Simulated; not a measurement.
# Bi4Th2, PBE: a self-consistent calculation at fixed positions

Program: an electronic-structure code (development build), plane waves with its own PAW datasets. The cell matches entry 9008341 of the Crystallography Open Database, at 1.031 times its volume per atom.

## Input

Lengths are in Å, energies in eV and positions fractional. Keys for the starting density, mixing and convergence are left out.

```yaml
crystal:
  lattice:
    - [4.537531, 0.0, 0.0]
    - [0.0, 4.537531, 0.0]
    - [0.0, 0.0, 9.392244]
  atoms:
    - { symbol: Bi, position: [0.0, 0.0, 0.0] }
    - { symbol: Bi, position: [0.5, 0.5, 0.0] }
    - { symbol: Bi, position: [0.5, 0.0, 0.63] }
    - { symbol: Bi, position: [0.0, 0.5, 0.37] }
    - { symbol: Th, position: [0.5, 0.0, 0.28] }
    - { symbol: Th, position: [0.0, 0.5, 0.72] }
kpoints:
  mp_grid: { grid: [4, 4, 2], shift: [0.0, 0.0, 0.5] }
magnetization:
  spin_polarized: false
scf:
  occupations: { method: methfessel_paxton, width: 0.0127 }
  lower_state_search: "off"
hamiltonian:
  pseudopotentials: { kind: paw }
  xc: pbe
basis:
  ecutwfc: 420
```

## Result

- Free energy: -76056.7049 eV per cell, -12676.1175 eV per atom (its zero depends on the PAW datasets)
- Energy extrapolated to zero smearing: -76056.7047 eV per cell
- Valence electrons: 84
- k-points at the start of the run: 6
- Spin: not polarised

Electrons near each atom are the smooth valence density's integral over a sphere (radii in Å: Bi 1.40, Th 1.40). The spheres may overlap, only waves up to 11 Å⁻¹ are summed, and the values aren't ionic charges.

| Atom | Electrons |
|---|---|
| Bi 1 | 12.90 |
| Bi 2 | 12.90 |
| Bi 3 | 12.99 |
| Bi 4 | 12.99 |
| Th 5 | 8.48 |
| Th 6 | 8.48 |

Long-wave Fourier components of the smooth valence density, as its integral over the cell times exp(-iG·r), in electrons:

| h k l | d, Å | Re | Im |
|---|---|---|---|
| 0 0 1 | 9.392 | 4.76 | 0.00 |
| 0 0 2 | 4.696 | 7.65 | 0.00 |
| 0 1 1 | 4.086 | 0.00 | 3.07 |
| 0 1 -1 | 4.086 | 0.00 | -3.07 |
| 1 0 1 | 4.086 | 0.00 | -3.07 |
| 1 0 -1 | 4.086 | 0.00 | 3.07 |
| 0 1 2 | 3.263 | 0.00 | -14.0 |
| 0 1 -2 | 3.263 | 0.00 | 14.0 |
| 1 0 2 | 3.263 | 0.00 | 14.0 |
| 1 0 -2 | 3.263 | 0.00 | -14.0 |
| 1 1 0 | 3.208 | -8.52 | 0.00 |
| 1 -1 0 | 3.208 | -8.52 | 0.00 |
| 0 0 3 | 3.131 | 33.4 | 0.00 |
| 1 1 1 | 3.036 | 28.4 | 0.00 |

This state isn't known to be the ground state.
